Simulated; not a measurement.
# Pb2Ir2B, a composed functional: a self-consistent calculation at fixed positions

Program: an electronic-structure code (development build), plane waves with its own PAW datasets. The cell is a crystal's, with a point defect. It was generated, and needn't be a real material.

## Input

Lengths are in Å, energies in eV and positions fractional. Keys for the starting density, mixing and convergence are left out.

```yaml
crystal:
  lattice:
    - [4.236776, 0.045906, 0.105636]
    - [-2.078633, 3.559505, -0.044998]
    - [0.147251, 0.012587, 5.684527]
  atoms:
    - { symbol: Pb, position: [0.336643, 0.671623, 0.252939] }
    - { symbol: Pb, position: [0.640751, 0.327268, 0.738246] }
    - { symbol: Ir, position: [0.00174, 0.989355, 0.995559] }
    - { symbol: Ir, position: [0.012795, 0.006377, 0.484537] }
    - { symbol: B, position: [0.273449, 0.672386, 0.846364] }
kpoints:
  mp_grid: { grid: [5, 5, 3], shift: [0.0, 0.5, 0.5] }
magnetization:
  spin_polarized: false
scf:
  occupations: { method: fermi_dirac }
  lower_state_search: "off"
hamiltonian:
  pseudopotentials: { kind: paw }
  xc: { exchange: b88, correlation: pbe }
basis:
  ecutwfc: 420
```

## Result

- Free energy: -48001.7135 eV per cell, -9600.3427 eV per atom (its zero depends on the PAW datasets)
- Energy extrapolated to zero smearing: -48001.6698 eV per cell
- Valence electrons: 65
- k-points at the start of the run: 38
- Spin: not polarised

Electrons near each atom are the smooth valence density's integral over a sphere (radii in Å: Pb 1.40, Ir 1.40, B 1.15). The spheres may overlap, only waves up to 11 Å⁻¹ are summed, and the values aren't ionic charges.

| Atom | Electrons |
|---|---|
| Pb 1 | 12.28 |
| Pb 2 | 12.32 |
| Ir 3 | 16.11 |
| Ir 4 | 16.05 |
| B 5 | 2.63 |

Long-wave Fourier components of the smooth valence density, as its integral over the cell times exp(-iG·r), in electrons:

| h k l | d, Å | Re | Im |
|---|---|---|---|
| 0 0 1 | 5.679 | 0.31 | 0.88 |
| 1 0 0 | 3.679 | 13.0 | -3.54 |
| 1 -1 0 | 3.609 | 14.0 | -0.94 |
| 0 1 0 | 3.582 | 14.1 | 1.77 |
| 1 0 1 | 3.154 | -11.3 | -2.24 |
| 1 -1 1 | 3.105 | 12.7 | -0.24 |
| 0 1 1 | 3.034 | 12.3 | 0.99 |
| 1 0 -1 | 3.025 | 11.6 | 1.36 |
| 0 1 -1 | 3.025 | -12.3 | 3.31 |
| 1 -1 -1 | 2.991 | -12.8 | 1.09 |
| 0 0 2 | 2.840 | 4.37 | 2.77 |
| 1 0 2 | 2.300 | 22.0 | 2.12 |
| 1 -1 2 | 2.278 | 17.8 | 0.72 |
| 0 1 2 | 2.229 | 17.1 | 1.72 |

This state isn't known to be the ground state.
